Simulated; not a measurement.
# Sb4Mo8, r2SCAN: a self-consistent calculation at fixed positions

Program: an electronic-structure code (development build), plane waves with its own PAW datasets. The cell is a known structure type with other elements put in, at an estimated volume. It was generated, and needn't be a real material.

## Input

Lengths are in Å, energies in eV and positions fractional. Keys for the starting density, mixing and convergence are left out.

```yaml
crystal:
  lattice:
    - [10.91579, 0.0, 0.0]
    - [0.0, 6.023255, 0.0]
    - [0.0, 0.0, 3.195369]
  atoms:
    - { symbol: Sb, position: [0.11, 0.395, 0.25] }
    - { symbol: Sb, position: [0.89, 0.605, 0.75] }
    - { symbol: Sb, position: [0.61, 0.105, 0.75] }
    - { symbol: Sb, position: [0.39, 0.895, 0.25] }
    - { symbol: Mo, position: [0.0655, 0.8295, 0.25] }
    - { symbol: Mo, position: [0.9345, 0.1705, 0.75] }
    - { symbol: Mo, position: [0.5655, 0.6705, 0.75] }
    - { symbol: Mo, position: [0.4345, 0.3295, 0.25] }
    - { symbol: Mo, position: [0.715, 0.352, 0.25] }
    - { symbol: Mo, position: [0.285, 0.648, 0.75] }
    - { symbol: Mo, position: [0.215, 0.148, 0.75] }
    - { symbol: Mo, position: [0.785, 0.852, 0.25] }
kpoints:
  mp_grid: { grid: [2, 3, 6], shift: [0.0, 0.5, 0.0] }
magnetization:
  spin_polarized: false
scf:
  occupations: { method: fermi_dirac, width: 0.0425 }
  lower_state_search: "off"
hamiltonian:
  pseudopotentials: { kind: paw }
  xc: r2scan
basis:
  ecutwfc: 500
```

## Result

- Free energy: -65730.0383 eV per cell, -5477.5032 eV per atom (its zero depends on the PAW datasets)
- Energy extrapolated to zero smearing: -65729.9936 eV per cell
- Valence electrons: 172
- k-points at the start of the run: 16
- Spin: not polarised

Electrons near each atom are the smooth valence density's integral over a sphere (radii in Å: Sb 1.40, Mo 1.40). The spheres may overlap, only waves up to 11 Å⁻¹ are summed, and the values aren't ionic charges.

| Atom | Electrons |
|---|---|
| Sb 1 | 13.69 |
| Sb 2 | 13.69 |
| Sb 3 | 13.69 |
| Sb 4 | 13.69 |
| Mo 5 | 12.57 |
| Mo 6 | 12.57 |
| Mo 7 | 12.57 |
| Mo 8 | 12.57 |
| Mo 9 | 12.85 |
| Mo 10 | 12.85 |
| Mo 11 | 12.85 |
| Mo 12 | 12.85 |

Long-wave Fourier components of the smooth valence density, as its integral over the cell times exp(-iG·r), in electrons:

| h k l | d, Å | Re | Im |
|---|---|---|---|
| 2 0 0 | 5.458 | -1.13 | 0.00 |
| 1 1 0 | 5.274 | -4.03 | 0.00 |
| 1 -1 0 | 5.274 | -4.03 | 0.00 |
| 2 1 0 | 4.045 | -14.4 | 0.00 |
| 2 -1 0 | 4.045 | 14.4 | 0.00 |
| 3 1 0 | 3.114 | 7.17 | 0.00 |
| 3 -1 0 | 3.114 | 7.17 | 0.00 |
| 1 0 1 | 3.067 | -4.71 | 0.00 |
| 1 0 -1 | 3.067 | 4.71 | 0.00 |
| 0 2 0 | 3.012 | -17.0 | 0.00 |
| 1 2 0 | 2.903 | 3.60 | 0.00 |
| 1 -2 0 | 2.903 | -3.60 | 0.00 |
| 1 1 1 | 2.733 | 11.8 | 0.00 |
| 1 1 -1 | 2.733 | -11.8 | 0.00 |

This state isn't known to be the ground state.
